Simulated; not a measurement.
# GeAg2Tb, PBE: a self-consistent calculation at fixed positions

Program: an electronic-structure code (development build), plane waves with its own PAW datasets. The cell is a known structure type with other elements put in, then strained and with its atoms displaced. It was generated, and needn't be a real material.

## Input

Lengths are in Å, energies in eV and positions fractional. Keys for the starting density, mixing and convergence are left out.

```yaml
crystal:
  lattice:
    - [0.006682, 3.475488, 3.425867]
    - [3.399529, 0.055243, 3.377306]
    - [3.451439, 3.478837, 0.003333]
  atoms:
    - { symbol: Ge, position: [0.034304, 0.985238, 0.992448] }
    - { symbol: Ag, position: [0.24189, 0.256237, 0.255562] }
    - { symbol: Ag, position: [0.781902, 0.777897, 0.72598] }
    - { symbol: Tb, position: [0.458913, 0.479932, 0.530938] }
kpoints:
  mp_grid: { grid: [5, 5, 5], shift: [0.0, 0.0, 0.5] }
magnetization:
  spin_polarized: false
scf:
  occupations: { method: fermi_dirac }
  lower_state_search: "off"
hamiltonian:
  pseudopotentials: { kind: paw }
  xc: pbe
basis:
  ecutwfc: 420
```

## Result

- Free energy: -29415.4368 eV per cell, -7353.8592 eV per atom (its zero depends on the PAW datasets)
- Energy extrapolated to zero smearing: -29415.0118 eV per cell
- Valence electrons: 71
- k-points at the start of the run: 63
- Spin: not polarised

Electrons near each atom are the smooth valence density's integral over a sphere (radii in Å: Ge 1.40, Ag 1.40, Tb 1.40). The spheres may overlap, only waves up to 11 Å⁻¹ are summed, and the values aren't ionic charges.

| Atom | Electrons |
|---|---|
| Ge 1 | 12.79 |
| Ag 2 | 18.12 |
| Ag 3 | 18.14 |
| Tb 4 | 16.99 |

Long-wave Fourier components of the smooth valence density, as its integral over the cell times exp(-iG·r), in electrons:

| h k l | d, Å | Re | Im |
|---|---|---|---|
| 1 1 1 | 3.978 | -5.59 | -3.11 |
| 0 0 1 | 3.973 | -5.34 | 3.07 |
| 1 0 0 | 3.968 | 1.09 | -6.23 |
| 0 1 0 | 3.893 | -0.71 | -0.94 |
| 1 0 1 | 3.449 | -4.56 | -0.45 |
| 0 1 1 | 3.421 | -4.48 | 1.92 |
| 1 1 0 | 3.399 | -4.43 | 8.42 |
| 1 1 2 | 2.450 | 39.4 | -1.68 |
| 2 1 1 | 2.440 | 37.0 | -2.28 |
| 1 0 -1 | 2.428 | 37.1 | -0.68 |
| 1 -1 0 | 2.408 | 38.2 | -0.59 |
| 0 1 -1 | 2.403 | 37.6 | 0.00 |
| 1 2 1 | 2.396 | 37.2 | -1.59 |
| 2 1 2 | 2.092 | 1.67 | -4.21 |

This state isn't known to be the ground state.
